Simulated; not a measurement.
# As2Mn2Rb2, a composed functional: a self-consistent calculation at fixed positions

Program: an electronic-structure code (development build), plane waves with its own PAW datasets. The cell is strained, with displaced atoms. It was generated, and needn't be a real material.

## Input

Lengths are in Å, energies in eV and positions fractional. Keys for the starting density, mixing and convergence are left out.

```yaml
crystal:
  lattice:
    - [4.433033, -0.118666, 0.093842]
    - [-0.118666, 4.504592, 0.076705]
    - [0.171987, 0.14058, 8.172996]
  atoms:
    - { symbol: As, position: [0.978043, 0.535332, 0.194869], spin: 0.0 }
    - { symbol: As, position: [0.504238, 0.015195, 0.808708], spin: 0.0 }
    - { symbol: Mn, position: [0.024562, 0.014127, 0.987774], spin: 4.5 }
    - { symbol: Mn, position: [0.456833, 0.519074, 0.007855], spin: 4.5 }
    - { symbol: Rb, position: [0.025055, 0.483809, 0.623], spin: 0.0 }
    - { symbol: Rb, position: [0.530809, 0.012726, 0.345456], spin: 0.0 }
kpoints:
  mp_grid: { grid: [4, 4, 3], shift: [0, 0, 0] }
magnetization:
  spin_polarized: true
scf:
  occupations: { method: fermi_dirac }
hamiltonian:
  pseudopotentials: { kind: paw }
  xc:
    exchange: pbe
    correlation: pbe
    exx: [{ coeff: 0.159, omega: 1.156 }, { coeff: 0.086 }]
basis:
  ecutwfc: 420
```

## Result

- Free energy: -24049.8439 eV per cell, -4008.3073 eV per atom (its zero depends on the PAW datasets)
- Energy extrapolated to zero smearing: -24049.8438 eV per cell
- Valence electrons: 78
- k-points at the start of the run: 26
- Spin: collinear
- Total spin moment of the cell: about 0.0 μB

Electrons near each atom are the smooth valence density's integral over a sphere (radii in Å: As 1.40, Mn 1.40, Rb 1.40). The spheres may overlap, only waves up to 11 Å⁻¹ are summed, and the values aren't ionic charges. The spin moments are the program's own, from other spheres that don't overlap.

| Atom | Electrons | Spin moment, μB |
|---|---|---|
| As 1 | 14.12 | 0.00 |
| As 2 | 14.11 | 0.00 |
| Mn 3 | 13.95 | 4.15 |
| Mn 4 | 13.93 | -4.18 |
| Rb 5 | 7.49 | 0.00 |
| Rb 6 | 7.51 | 0.00 |

Long-wave Fourier components of the smooth valence density, as its integral over the cell times exp(-iG·r), in electrons:

| h k l | d, Å | Re | Im |
|---|---|---|---|
| 0 0 1 | 8.164 | 28.1 | -0.73 |
| 0 1 0 | 4.498 | 0.30 | 0.84 |
| 1 0 0 | 4.425 | 0.23 | -2.98 |
| 0 0 2 | 4.082 | 3.53 | 0.68 |
| 0 1 1 | 4.001 | 4.90 | 16.5 |
| 1 0 1 | 3.963 | 1.86 | -16.7 |
| 0 1 -1 | 3.881 | -2.50 | -13.4 |
| 1 0 -1 | 3.821 | -3.47 | 7.99 |
| 1 -1 0 | 3.244 | -8.91 | 0.59 |
| 0 1 2 | 3.078 | 0.70 | 23.6 |
| 1 1 0 | 3.072 | -8.41 | 2.57 |
| 1 0 2 | 3.068 | 0.82 | -24.9 |
| 1 -1 1 | 3.021 | 15.5 | 1.19 |
| 1 -1 -1 | 3.008 | 21.1 | 0.34 |

This state isn't known to be the ground state.
